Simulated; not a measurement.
# U2S2O2, a composed functional: a self-consistent calculation at fixed positions

Program: an electronic-structure code (development build), plane waves with its own PAW datasets. The cell matches entry 1563682 of the Crystallography Open Database, at 1.034 times its volume per atom.

## Input

Lengths are in Å, energies in eV and positions fractional. Keys for the starting density, mixing and convergence are left out.

```yaml
crystal:
  lattice:
    - [3.879076, 0.0, 0.0]
    - [0.0, 3.879076, 0.0]
    - [0.0, 0.0, 6.773417]
  atoms:
    - { symbol: U, position: [0.25, 0.25, 0.2013] }
    - { symbol: U, position: [0.75, 0.75, 0.7987] }
    - { symbol: S, position: [0.25, 0.25, 0.6355] }
    - { symbol: S, position: [0.75, 0.75, 0.3645] }
    - { symbol: O, position: [0.75, 0.25, 0.0] }
    - { symbol: O, position: [0.25, 0.75, 0.0] }
kpoints:
  mp_grid: { grid: [5, 5, 3], shift: [0.5, 0.5, 0.0] }
magnetization:
  spin_polarized: false
scf:
  occupations: { method: fermi_dirac }
  lower_state_search: "off"
hamiltonian:
  pseudopotentials: { kind: paw }
  xc: { exchange: { pbe: 0.48, slater: 0.52 }, correlation: pbe }
basis:
  ecutwfc: 420
```

## Result

- Free energy: -30551.9507 eV per cell, -5091.9918 eV per atom (its zero depends on the PAW datasets)
- Energy extrapolated to zero smearing: -30551.6462 eV per cell
- Valence electrons: 52
- k-points at the start of the run: 12
- Spin: not polarised

Electrons near each atom are the smooth valence density's integral over a sphere (radii in Å: U 1.40, S 1.32, O 0.95). The spheres may overlap, only waves up to 11 Å⁻¹ are summed, and the values aren't ionic charges.

| Atom | Electrons |
|---|---|
| U 1 | 10.82 |
| U 2 | 10.82 |
| S 3 | 5.31 |
| S 4 | 5.31 |
| O 5 | 5.67 |
| O 6 | 5.67 |

Long-wave Fourier components of the smooth valence density, as the integral over the cell of the density times exp(-iG·r), in electrons:

| h k l | d, Å | Re | Im |
|---|---|---|---|
| 0 0 1 | 6.773 | 11.4 | 0.00 |
| 0 0 2 | 3.387 | -2.06 | 0.00 |
| 0 1 1 | 3.366 | -7.57 | 0.00 |
| 0 1 -1 | 3.366 | 7.57 | 0.00 |
| 1 0 1 | 3.366 | -7.57 | 0.00 |
| 1 0 -1 | 3.366 | 7.57 | 0.00 |
| 1 1 0 | 2.743 | -5.24 | 0.00 |
| 1 -1 0 | 2.743 | 5.24 | 0.00 |
| 0 1 2 | 2.551 | -8.30 | 0.00 |
| 0 1 -2 | 2.551 | 8.30 | 0.00 |
| 1 0 2 | 2.551 | -8.30 | 0.00 |
| 1 0 -2 | 2.551 | 8.30 | 0.00 |
| 1 1 1 | 2.542 | 7.87 | 0.00 |
| 1 1 -1 | 2.542 | 7.87 | 0.00 |

This state isn't known to be the ground state.
